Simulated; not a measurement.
# Rb2Te2Au2, PBE with spin-orbit coupling: a self-consistent calculation at fixed positions

Program: an electronic-structure code (development build), plane waves with its own PAW datasets. The cell is strained, with displaced atoms. It was generated, and needn't be a real material.

## Input

Lengths are in Å, energies in eV and positions fractional. Keys for the starting density, mixing and convergence are left out.

```yaml
crystal:
  lattice:
    - [4.699725, 0.003018, 0.008474]
    - [-2.347249, 4.03102, -0.017228]
    - [0.018784, -0.033251, 10.384739]
  atoms:
    - { symbol: Rb, position: [0.004603, 0.002162, 0.001491] }
    - { symbol: Rb, position: [0.00454, 0.005065, 0.502277] }
    - { symbol: Te, position: [0.318535, 0.674778, 0.754335] }
    - { symbol: Te, position: [0.674477, 0.324404, 0.248805] }
    - { symbol: Au, position: [0.325381, 0.653924, 0.245882] }
    - { symbol: Au, position: [0.652457, 0.322256, 0.746502] }
kpoints:
  mp_grid: { grid: [5, 5, 2], shift: [0.0, 0.0, 0.5] }
magnetization:
  noncollinear: true
  spin_orbit: true
scf:
  occupations: { method: fermi_dirac }
hamiltonian:
  pseudopotentials: { kind: paw_fr }
  xc: pbe
basis:
  ecutwfc: 420
```

## Result

- Free energy: -46878.5178 eV per cell, -7813.0863 eV per atom (its zero depends on the PAW datasets)
- Energy extrapolated to zero smearing: -46878.5092 eV per cell
- Valence electrons: 88
- k-points at the start of the run: 25
- Spin: spinor wavefunctions, with every site's spin moment under 0.01 μB

Electrons near each atom are the smooth valence density's integral over a sphere (radii in Å: Rb 1.40, Te 1.40, Au 1.40). The spheres may overlap, only waves up to 11 Å⁻¹ are summed, and the values aren't ionic charges.

| Atom | Electrons |
|---|---|
| Rb 1 | 7.47 |
| Rb 2 | 7.46 |
| Te 3 | 14.20 |
| Te 4 | 14.19 |
| Au 5 | 17.89 |
| Au 6 | 17.89 |

Long-wave Fourier components of the smooth valence density, as the integral over the cell of the density times exp(-iG·r), in electrons:

| h k l | d, Å | Re | Im |
|---|---|---|---|
| 0 0 1 | 10.384 | 0.60 | 0.04 |
| 0 0 2 | 5.192 | -45.0 | -1.34 |
| 1 0 0 | 4.063 | -13.8 | -1.60 |
| 1 -1 0 | 4.058 | -16.7 | -0.27 |
| 0 1 0 | 4.032 | -13.8 | -1.37 |
| 1 -1 1 | 3.788 | 6.26 | 0.21 |
| 1 0 -1 | 3.784 | 3.41 | 0.41 |
| 1 0 1 | 3.784 | -3.72 | -1.97 |
| 1 -1 -1 | 3.772 | -6.77 | 1.10 |
| 0 1 -1 | 3.767 | -4.17 | -0.90 |
| 0 1 1 | 3.751 | 3.67 | 2.63 |
| 0 0 3 | 3.462 | -1.22 | 0.09 |
| 1 -1 2 | 3.207 | 32.4 | 0.23 |
| 1 0 -2 | 3.200 | 29.9 | 0.58 |

This state isn't known to be the ground state.
